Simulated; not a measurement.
# CdSnS4Na2, PBE: a self-consistent calculation at fixed positions

Program: an electronic-structure code (development build), plane waves with its own PAW datasets. The cell is a crystal's, with a point defect. It was generated, and needn't be a real material.

## Input

Lengths are in Å, energies in eV and positions fractional. Keys for the starting density, mixing and convergence are left out.

```yaml
crystal:
  lattice:
    - [4.733086, 4.703689, -0.011337]
    - [4.733725, -4.704319, 0.000424]
    - [4.746144, 0.005522, -4.704494]
  atoms:
    - { symbol: Cd, position: [0.008347, 0.987687, 0.507888] }
    - { symbol: Sn, position: [0.253343, 0.743124, 0.006858] }
    - { symbol: S, position: [0.795094, 0.207935, 0.005313] }
    - { symbol: Na, position: [0.531065, 0.459011, 0.510048] }
    - { symbol: Na, position: [0.606136, 0.85301, 0.983036] }
    - { symbol: S, position: [0.142488, 0.380785, 0.026365] }
    - { symbol: S, position: [0.337706, 0.080363, 0.554637] }
    - { symbol: S, position: [0.903115, 0.66047, 0.453309] }
kpoints:
  mp_grid: { grid: [4, 4, 4], shift: [0.0, 0.5, 0.0] }
magnetization:
  spin_polarized: false
scf:
  occupations: { method: fermi_dirac, width: 0.0604 }
  lower_state_search: "off"
hamiltonian:
  pseudopotentials: { kind: paw }
  xc: pbe
basis:
  ecutwfc: 420
```

## Result

- Free energy: -20859.3613 eV per cell, -2607.4202 eV per atom (its zero depends on the PAW datasets)
- Energy extrapolated to zero smearing: -20859.3297 eV per cell
- Valence electrons: 76
- k-points at the start of the run: 32
- Spin: not polarised

Electrons near each atom are the smooth valence density's integral over a sphere (radii in Å: Cd 1.40, Sn 1.40, S 1.32, Na 1.40). The spheres may overlap, only waves up to 11 Å⁻¹ are summed, and the values aren't ionic charges.

| Atom | Electrons |
|---|---|
| Cd 1 | 18.72 |
| Sn 2 | 12.40 |
| S 3 | 4.95 |
| Na 4 | 8.30 |
| Na 5 | 8.56 |
| S 6 | 5.23 |
| S 7 | 5.27 |
| S 8 | 5.27 |

Long-wave Fourier components of the smooth valence density, as the integral over the cell of the density times exp(-iG·r), in electrons:

| h k l | d, Å | Re | Im |
|---|---|---|---|
| 1 0 1 | 5.452 | -12.6 | -7.90 |
| 0 1 1 | 5.444 | -7.95 | 12.4 |
| 0 1 0 | 5.439 | 13.4 | 10.9 |
| 1 0 0 | 5.429 | 8.84 | -6.40 |
| 1 1 1 | 4.733 | -11.5 | -1.08 |
| 1 -1 0 | 4.704 | 9.36 | 0.80 |
| 0 0 1 | 4.699 | -5.48 | 1.11 |
| 1 1 2 | 3.341 | 18.1 | -4.19 |
| 0 2 1 | 3.337 | -33.8 | 9.19 |
| 2 0 1 | 3.336 | -30.3 | -7.61 |
| 1 -1 1 | 3.329 | -31.1 | 24.4 |
| 1 1 0 | 3.328 | 17.8 | -0.64 |
| 1 -1 -1 | 3.320 | -31.6 | 21.3 |
| 2 1 2 | 2.854 | 12.5 | -4.18 |

This state isn't known to be the ground state.
